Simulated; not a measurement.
# CuHg2Ti, PBE: a self-consistent calculation at fixed positions

Program: an electronic-structure code (development build), plane waves with its own PAW datasets. The cell is strained, with displaced atoms. It was generated, and needn't be a real material.

## Input

Lengths are in Å, energies in eV and positions fractional. Keys for the starting density, mixing and convergence are left out.

```yaml
crystal:
  lattice:
    - [-0.170235, 3.17129, 3.175707]
    - [3.201864, -0.061066, 3.066538]
    - [3.197481, 3.057739, -0.056684]
  atoms:
    - { symbol: Cu, position: [0.487721, 0.514873, 0.49009] }
    - { symbol: Hg, position: [0.720116, 0.753925, 0.735745] }
    - { symbol: Hg, position: [0.989739, 2.0e-05, 0.028931] }
    - { symbol: Ti, position: [0.212075, 0.265855, 0.263058] }
kpoints:
  mp_grid: { grid: [5, 5, 5], shift: [0.5, 0.0, 0.5] }
magnetization:
  spin_polarized: false
scf:
  occupations: { method: fermi_dirac }
  lower_state_search: "off"
hamiltonian:
  pseudopotentials: { kind: paw }
  xc: pbe
basis:
  ecutwfc: 420
```

## Result

- Free energy: -36750.5847 eV per cell, -9187.6462 eV per atom (its zero depends on the PAW datasets)
- Energy extrapolated to zero smearing: -36750.5442 eV per cell
- Valence electrons: 71
- k-points at the start of the run: 63
- Spin: not polarised

Electrons near each atom are the smooth valence density's integral over a sphere (radii in Å: Cu 1.40, Hg 1.40, Ti 1.40). The spheres may overlap, only waves up to 11 Å⁻¹ are summed, and the values aren't ionic charges.

| Atom | Electrons |
|---|---|
| Cu 1 | 18.61 |
| Hg 2 | 18.84 |
| Hg 3 | 18.96 |
| Ti 4 | 10.86 |

Long-wave Fourier components of the smooth valence density, as its integral over the cell times exp(-iG·r), in electrons:

| h k l | d, Å | Re | Im |
|---|---|---|---|
| 1 0 0 | 3.833 | -1.92 | 5.87 |
| 0 1 0 | 3.665 | -1.79 | 7.53 |
| 0 0 1 | 3.658 | -3.57 | 2.42 |
| 1 1 1 | 3.576 | 1.53 | -7.89 |
| 0 1 1 | 3.278 | 7.28 | -2.34 |
| 1 1 0 | 3.146 | 7.57 | -2.57 |
| 1 0 1 | 3.141 | 7.71 | -4.18 |
| 1 -1 0 | 2.331 | 36.9 | 6.71 |
| 1 0 -1 | 2.330 | 37.0 | 5.28 |
| 2 1 1 | 2.239 | 34.8 | 6.51 |
| 1 2 1 | 2.214 | 35.3 | 0.16 |
| 1 1 2 | 2.209 | 34.5 | 1.55 |
| 0 1 -1 | 2.207 | 35.1 | -1.40 |
| 1 -1 -1 | 2.024 | -4.84 | -2.60 |

This state isn't known to be the ground state.
